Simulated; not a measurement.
# Bi6V2O8, a composed functional: a self-consistent calculation at fixed positions

Program: an electronic-structure code (development build), plane waves with its own PAW datasets. The cell is a known structure type with other elements put in, then strained and with its atoms displaced. It was generated, and needn't be a real material.

## Input

Lengths are in Å, energies in eV and positions fractional. Keys for the starting density, mixing and convergence are left out.

```yaml
crystal:
  lattice:
    - [0.001431, 5.469583, 0.00021]
    - [5.605295, -2.733326, -0.000937]
    - [-0.725913, 2.734213, -10.112343]
  atoms:
    - { symbol: Bi, position: [0.311873, 0.380661, 0.891405] }
    - { symbol: Bi, position: [0.806434, 0.155949, 0.605832] }
    - { symbol: Bi, position: [0.710429, 0.610419, 0.110362] }
    - { symbol: Bi, position: [0.207985, 0.864741, 0.386099] }
    - { symbol: Bi, position: [0.495505, 0.438337, 0.498672] }
    - { symbol: Bi, position: [0.539466, 0.013112, 0.000159] }
    - { symbol: V, position: [0.972444, 0.753212, 0.745933] }
    - { symbol: V, position: [0.007317, 0.231746, 0.245706] }
    - { symbol: O, position: [0.64658, 0.473447, 0.693647] }
    - { symbol: O, position: [0.864118, 0.007056, 0.789013] }
    - { symbol: O, position: [0.332195, 0.525282, 0.301691] }
    - { symbol: O, position: [0.10259, 0.978901, 0.212498] }
    - { symbol: O, position: [0.921506, 0.259414, 0.104226] }
    - { symbol: O, position: [0.721458, 0.218824, 0.381485] }
    - { symbol: O, position: [0.057162, 0.719342, 0.908101] }
    - { symbol: O, position: [0.242004, 0.765313, 0.595903] }
kpoints:
  mp_grid: { grid: [4, 3, 2], shift: [0.5, 0.5, 0.0] }
magnetization:
  spin_polarized: false
scf:
  occupations: { method: gaussian, width: 0.0108 }
  lower_state_search: "off"
hamiltonian:
  pseudopotentials: { kind: paw }
  xc: { exchange: { rpw86: 0.41, b88: 0.59 }, correlation: lda }
basis:
  ecutwfc: 420
```

## Result

- Free energy: -85860.3963 eV per cell, -5366.2748 eV per atom (its zero depends on the PAW datasets)
- Energy extrapolated to zero smearing: -85860.3960 eV per cell
- Valence electrons: 164
- k-points at the start of the run: 12
- Spin: not polarised

Electrons near each atom are the smooth valence density's integral over a sphere (radii in Å: Bi 1.40, V 1.40, O 0.95). The spheres may overlap, only waves up to 11 Å⁻¹ are summed, and the values aren't ionic charges.

| Atom | Electrons |
|---|---|
| Bi 1 | 12.70 |
| Bi 2 | 12.68 |
| Bi 3 | 12.69 |
| Bi 4 | 12.67 |
| Bi 5 | 12.70 |
| Bi 6 | 12.62 |
| V 7 | 12.87 |
| V 8 | 13.52 |
| O 9 | 5.67 |
| O 10 | 5.64 |
| O 11 | 5.60 |
| O 12 | 5.67 |
| O 13 | 5.72 |
| O 14 | 5.71 |
| O 15 | 5.58 |
| O 16 | 5.61 |

Long-wave Fourier components of the smooth valence density, as its integral over the cell times exp(-iG·r), in electrons:

| h k l | d, Å | Re | Im |
|---|---|---|---|
| 0 0 1 | 10.113 | -0.61 | -1.86 |
| 0 1 0 | 5.592 | -0.78 | -6.37 |
| 0 0 2 | 5.056 | -1.53 | -0.84 |
| 0 1 -1 | 5.049 | 12.2 | 5.47 |
| 1 0 0 | 4.810 | 9.57 | 4.84 |
| 1 -1 1 | 4.808 | 16.2 | 6.99 |
| 0 1 1 | 4.752 | -8.77 | 0.83 |
| 1 0 1 | 4.741 | -6.69 | 3.35 |
| 1 -1 0 | 4.740 | 4.93 | -4.12 |
| 1 0 -1 | 4.032 | 10.4 | 5.04 |
| 1 -1 2 | 4.031 | -11.4 | -2.72 |
| 1 0 2 | 3.913 | -4.37 | -4.13 |
| 1 -1 -1 | 3.912 | -2.52 | 3.11 |
| 0 1 -2 | 3.891 | 0.24 | -5.45 |

This state isn't known to be the ground state.
